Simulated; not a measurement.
# Be2Al2O6, r2SCAN: a self-consistent calculation at fixed positions

Program: an electronic-structure code (development build), plane waves with its own PAW datasets. The cell is a known structure type with other elements put in, at an estimated volume. It was generated, and needn't be a real material.

## Input

Lengths are in Å, energies in eV and positions fractional. Keys for the starting density, mixing and convergence are left out.

```yaml
crystal:
  lattice:
    - [2.361949, 1.363671, 3.844454]
    - [-2.361949, 1.363671, 3.844454]
    - [0.0, -2.727343, 3.844454]
  atoms:
    - { symbol: Be, position: [0.25, 0.25, 0.25] }
    - { symbol: Be, position: [0.75, 0.75, 0.75] }
    - { symbol: Al, position: [0.0, 0.0, 0.0] }
    - { symbol: Al, position: [0.5, 0.5, 0.5] }
    - { symbol: O, position: [0.7781, 0.7219, 0.25] }
    - { symbol: O, position: [0.25, 0.7781, 0.7219] }
    - { symbol: O, position: [0.7219, 0.25, 0.7781] }
    - { symbol: O, position: [0.2219, 0.2781, 0.75] }
    - { symbol: O, position: [0.75, 0.2219, 0.2781] }
    - { symbol: O, position: [0.2781, 0.75, 0.2219] }
kpoints:
  mp_grid: { grid: [5, 5, 5], shift: [0.0, 0.0, 0.0] }
magnetization:
  spin_polarized: false
scf:
  occupations: { method: fermi_dirac }
  lower_state_search: "off"
hamiltonian:
  pseudopotentials: { kind: paw }
  xc: r2scan
basis:
  ecutwfc: 500
```

## Result

- Free energy: -4675.2072 eV per cell, -467.5207 eV per atom (its zero depends on the PAW datasets)
- Energy extrapolated to zero smearing: -4675.1431 eV per cell
- Valence electrons: 46
- k-points at the start of the run: 19
- Spin: not polarised

Electrons near each atom are the smooth valence density's integral over a sphere (radii in Å: Be 1.31, Al 1.40, O 0.95). The spheres may overlap, only waves up to 11 Å⁻¹ are summed, and the values aren't ionic charges.

| Atom | Electrons |
|---|---|
| Be 1 | 1.16 |
| Be 2 | 1.16 |
| Al 3 | 8.00 |
| Al 4 | 8.00 |
| O 5 | 5.92 |
| O 6 | 5.92 |
| O 7 | 5.92 |
| O 8 | 5.92 |
| O 9 | 5.92 |
| O 10 | 5.92 |

Long-wave Fourier components of the smooth valence density, as its integral over the cell times exp(-iG·r), in electrons:

| h k l | d, Å | Re | Im |
|---|---|---|---|
| 1 1 0 | 3.337 | 10.1 | 0.00 |
| 0 1 1 | 3.337 | 10.1 | 0.00 |
| 1 0 1 | 3.337 | 10.1 | 0.00 |
| 1 0 -1 | 2.362 | -7.38 | 0.00 |
| 0 1 -1 | 2.362 | -7.38 | 0.00 |
| 1 -1 0 | 2.362 | -7.38 | 0.00 |
| 1 1 2 | 2.357 | -6.88 | 0.00 |
| 1 2 1 | 2.357 | -6.88 | 0.00 |
| 2 1 1 | 2.357 | -6.88 | 0.00 |
| 0 1 2 | 2.013 | 4.39 | 0.00 |
| 0 2 1 | 2.013 | -4.39 | 0.00 |
| 1 2 0 | 2.013 | 4.39 | 0.00 |
| 2 0 1 | 2.013 | 4.39 | 0.00 |
| 2 1 0 | 2.013 | -4.39 | 0.00 |

This state isn't known to be the ground state.
